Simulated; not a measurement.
# Zr2S2Ge2Ni2P2Tm, PBE: a self-consistent calculation at fixed positions

Program: an electronic-structure code (development build), plane waves with its own PAW datasets. The cell is a stack of two films. It was generated, and needn't be a real material.

## Input

Lengths are in Å, energies in eV and positions fractional. Keys for the starting density, mixing and convergence are left out.

```yaml
crystal:
  lattice:
    - [3.658501, 0.000522, 0.010986]
    - [0.000522, 3.65058, 0.007277]
    - [0.039833, 0.026386, 13.269804]
  atoms:
    - { symbol: Zr, position: [0.449884, 0.38763, 0.246912] }
    - { symbol: Zr, position: [0.970744, 0.850789, 0.486456] }
    - { symbol: S, position: [0.449907, 0.402234, 0.440062] }
    - { symbol: S, position: [0.048248, 0.923067, 0.289892] }
    - { symbol: Ge, position: [0.493713, 0.812432, 0.080612] }
    - { symbol: Ge, position: [0.952722, 0.331297, 0.066645] }
    - { symbol: Ni, position: [0.696659, 0.500785, 0.896141] }
    - { symbol: Ni, position: [0.299182, 0.04512, 0.907128] }
    - { symbol: P, position: [0.21051, 0.596837, 0.808166] }
    - { symbol: P, position: [0.268796, 0.514067, 0.653501] }
    - { symbol: Tm, position: [0.782941, 0.00648, 0.716668] }
kpoints:
  mp_grid: { grid: [5, 5, 2], shift: [0.5, 0.0, 0.0] }
magnetization:
  spin_polarized: false
scf:
  occupations: { method: fermi_dirac }
  lower_state_search: "off"
hamiltonian:
  pseudopotentials: { kind: paw }
  xc: pbe
basis:
  ecutwfc: 420
```

## Result

- Free energy: -44870.8389 eV per cell, -4079.1672 eV per atom (its zero depends on the PAW datasets)
- Energy extrapolated to zero smearing: -44870.6104 eV per cell
- Valence electrons: 133
- k-points at the start of the run: 26
- Spin: not polarised

Electrons near each atom are the smooth valence density's integral over a sphere (radii in Å: Zr 1.40, S 1.32, Ge 1.40, Ni 1.38, P 1.39, Tm 1.40). The spheres may overlap, only waves up to 11 Å⁻¹ are summed, and the values aren't ionic charges.

| Atom | Electrons |
|---|---|
| Zr 1 | 10.29 |
| Zr 2 | 10.06 |
| S 3 | 5.59 |
| S 4 | 5.65 |
| Ge 5 | 13.18 |
| Ge 6 | 13.13 |
| Ni 7 | 18.10 |
| Ni 8 | 18.02 |
| P 9 | 5.53 |
| P 10 | 4.97 |
| Tm 11 | 21.25 |

Long-wave Fourier components of the smooth valence density, as its integral over the cell times exp(-iG·r), in electrons:

| h k l | d, Å | Re | Im |
|---|---|---|---|
| 0 0 1 | 13.270 | 29.7 | 18.5 |
| 0 0 2 | 6.635 | 1.87 | 9.08 |
| 0 0 3 | 4.423 | -0.70 | -2.95 |
| 1 0 0 | 3.659 | -5.69 | 11.6 |
| 0 1 0 | 3.651 | 10.1 | -1.76 |
| 1 0 1 | 3.532 | -28.2 | 2.43 |
| 0 1 1 | 3.523 | -7.21 | 8.10 |
| 1 0 -1 | 3.522 | 2.75 | -4.78 |
| 0 1 -1 | 3.516 | -5.46 | -22.1 |
| 0 0 4 | 3.317 | -3.47 | 13.2 |
| 1 0 2 | 3.212 | 10.6 | -16.3 |
| 0 1 2 | 3.204 | -4.67 | -2.15 |
| 1 0 -2 | 3.196 | -5.50 | -2.14 |
| 0 1 -2 | 3.193 | -11.7 | 10.0 |

This state isn't known to be the ground state.
